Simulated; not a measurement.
# Ru5Nd, PBE +U with spin-orbit coupling: a self-consistent calculation at fixed positions

Program: an electronic-structure code (development build), plane waves with its own PAW datasets. The cell is a known structure type with other elements put in, then strained and with its atoms displaced. It was generated, and needn't be a real material.

## Input

Lengths are in Å, energies in eV and positions fractional. Keys for the starting density, mixing and convergence are left out.

```yaml
crystal:
  lattice:
    - [5.173982, -0.032338, 0.02416]
    - [-2.614997, 4.485195, 0.024901]
    - [0.019796, 0.034989, 4.285564]
  atoms:
    - { symbol: Ru, position: [0.312057, 0.63777, 0.005395] }
    - { symbol: Ru, position: [0.667899, 0.347457, 0.974229] }
    - { symbol: Nd, position: [0.9871, 0.000603, 0.984295] }
    - { symbol: Ru, position: [0.501625, 0.994065, 0.50121] }
    - { symbol: Ru, position: [0.503362, 0.511789, 0.508864] }
    - { symbol: Ru, position: [0.976256, 0.49131, 0.515299] }
kpoints:
  mp_grid: { grid: [4, 4, 4], shift: [0.5, 0.5, 0.0] }
magnetization:
  noncollinear: true
  spin_orbit: true
scf:
  occupations: { method: methfessel_paxton, width: 0.0852 }
hamiltonian:
  pseudopotentials: { kind: paw_fr }
  xc: pbe
  hubbard:
    projectors: all-electron-ortho-atomic
    sites: [{ species: Ru, l: d, u_eff: 5.13 }]
basis:
  ecutwfc: 420
```

## Result

- Free energy: -36712.0266 eV per cell, -6118.6711 eV per atom (its zero depends on the PAW datasets)
- Energy extrapolated to zero smearing: -36712.0258 eV per cell
- Valence electrons: 94
- k-points at the start of the run: 32
- Spin: spinor wavefunctions, with every site's spin moment under 0.01 μB

Electrons near each atom are the smooth valence density's integral over a sphere (radii in Å: Ru 1.40, Nd 1.40). The spheres may overlap, only waves up to 11 Å⁻¹ are summed, and the values aren't ionic charges.

| Atom | Electrons |
|---|---|
| Ru 1 | 15.41 |
| Ru 2 | 15.50 |
| Nd 3 | 11.55 |
| Ru 4 | 15.42 |
| Ru 5 | 15.53 |
| Ru 6 | 15.58 |

Eigenvalues of the Hubbard occupation matrices (spin and orbital together):

- Ru 1 4d: 0.62 0.62 0.66 0.66 0.73 0.73 0.81 0.81 0.85 0.85
- Ru 2 4d: 0.59 0.59 0.67 0.67 0.74 0.74 0.80 0.80 0.85 0.85
- Ru 4 4d: 0.50 0.50 0.70 0.70 0.76 0.76 0.79 0.79 0.90 0.90
- Ru 5 4d: 0.60 0.60 0.66 0.66 0.72 0.72 0.79 0.79 0.88 0.88
- Ru 6 4d: 0.58 0.58 0.68 0.68 0.72 0.72 0.78 0.78 0.88 0.88

Long-wave Fourier components of the smooth valence density, as its integral over the cell times exp(-iG·r), in electrons:

| h k l | d, Å | Re | Im |
|---|---|---|---|
| 1 -1 0 | 4.502 | -14.2 | 0.72 |
| 0 1 0 | 4.468 | -18.4 | -0.04 |
| 1 0 0 | 4.453 | -14.2 | 2.35 |
| 0 0 1 | 4.285 | -3.19 | 4.47 |
| 0 1 1 | 3.119 | 6.08 | -2.56 |
| 1 0 1 | 3.113 | 6.27 | -1.61 |
| 1 -1 -1 | 3.104 | 6.03 | 0.84 |
| 1 -1 1 | 3.104 | 9.56 | 0.14 |
| 0 1 -1 | 3.067 | 2.78 | 0.42 |
| 1 0 -1 | 3.063 | 9.92 | -2.21 |
| 1 -2 0 | 2.596 | 13.2 | -0.04 |
| 2 -1 0 | 2.587 | 13.6 | -0.60 |
| 1 1 0 | 2.567 | 12.9 | -0.56 |
| 2 -2 0 | 2.251 | 16.2 | 1.80 |

A later search on this cell and these settings reached a lower state, so the state above isn't the ground state. An open f shell has many self-consistent states, and a run often ends in a higher one.
